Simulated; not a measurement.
# SnMnNi2, r2SCAN +U: a self-consistent calculation at fixed positions

Program: an electronic-structure code (development build), plane waves with its own PAW datasets. The cell is a slab in vacuum. It was generated, and needn't be a real material.

## Input

Lengths are in Å, energies in eV and positions fractional. Keys for the starting density, mixing and convergence are left out.

```yaml
crystal:
  lattice:
    - [4.407861, 0.0, 0.0]
    - [-2.207271, -3.80712, 0.0]
    - [0.0, 0.0, 19.67625201]
  atoms:
    - { symbol: Sn, position: [0.640005, 0.399173, 0.46808642] }
    - { symbol: Mn, position: [0.296981, 0.688652, 0.56800716], spin: 4.5 }
    - { symbol: Ni, position: [0.288029, 0.750006, 0.43199284], spin: 2.0 }
    - { symbol: Ni, position: [0.934987, 0.02088, 0.52279626], spin: 2.0 }
kpoints:
  mp_grid: { grid: [5, 5, 1], shift: [0.5, 0.5, 0.0] }
magnetization:
  spin_polarized: true
scf:
  occupations: { method: fermi_dirac, width: 0.0733 }
hamiltonian:
  pseudopotentials: { kind: paw }
  xc: r2scan
  hubbard:
    projectors: all-electron-ortho-atomic
    sites:
      - { species: Mn, l: d, u_eff: 5.09 }
      - { species: Ni, l: d, u_eff: 6.17 }
efield:
  axis: 3
  dipole_correction: true
basis:
  ecutwfc: 500
```

## Result

- Free energy: -21626.2827 eV per cell, -5406.5707 eV per atom (its zero depends on the PAW datasets)
- Energy extrapolated to zero smearing: -21626.2662 eV per cell
- Valence electrons: 65
- k-points at the start of the run: 13
- Spin: collinear
- Total spin moment of the cell: about 7.2 μB

Electrons near each atom are the smooth valence density's integral over a sphere (radii in Å: Sn 1.40, Mn 1.40, Ni 1.38). The spheres may overlap, only waves up to 11 Å⁻¹ are summed, and the values aren't ionic charges. The spin moments are the program's own, from other spheres that don't overlap.

| Atom | Electrons | Spin moment, μB |
|---|---|---|
| Sn 1 | 12.33 | -0.03 |
| Mn 2 | 13.71 | 4.62 |
| Ni 3 | 17.32 | 1.00 |
| Ni 4 | 17.40 | 1.02 |

Long-wave Fourier components of the smooth valence density, as its integral over the cell times exp(-iG·r), in electrons:

| h k l | d, Å | Re | Im |
|---|---|---|---|
| 0 0 1 | 19.676 | -61.0 | -1.47 |
| 0 0 2 | 9.838 | 49.8 | 2.58 |
| 0 0 3 | 6.559 | -34.2 | -3.02 |
| 0 0 4 | 4.919 | 17.4 | 2.57 |
| 0 0 5 | 3.935 | -2.48 | -1.26 |
| 1 -1 0 | 3.816 | -10.1 | 8.76 |
| 1 0 0 | 3.813 | 0.65 | -12.0 |
| 0 1 0 | 3.807 | 2.68 | 17.8 |
| 1 -1 1 | 3.746 | 3.57 | -3.88 |
| 1 -1 -1 | 3.746 | 12.6 | -11.9 |
| 1 0 1 | 3.744 | -2.10 | 13.2 |
| 1 0 -1 | 3.744 | -0.45 | 6.69 |
| 0 1 1 | 3.738 | -2.17 | -13.7 |
| 0 1 -1 | 3.738 | -4.02 | -17.5 |

A later search on this cell and these settings reached a state 3.8 meV per atom lower, so the state above isn't the ground state.
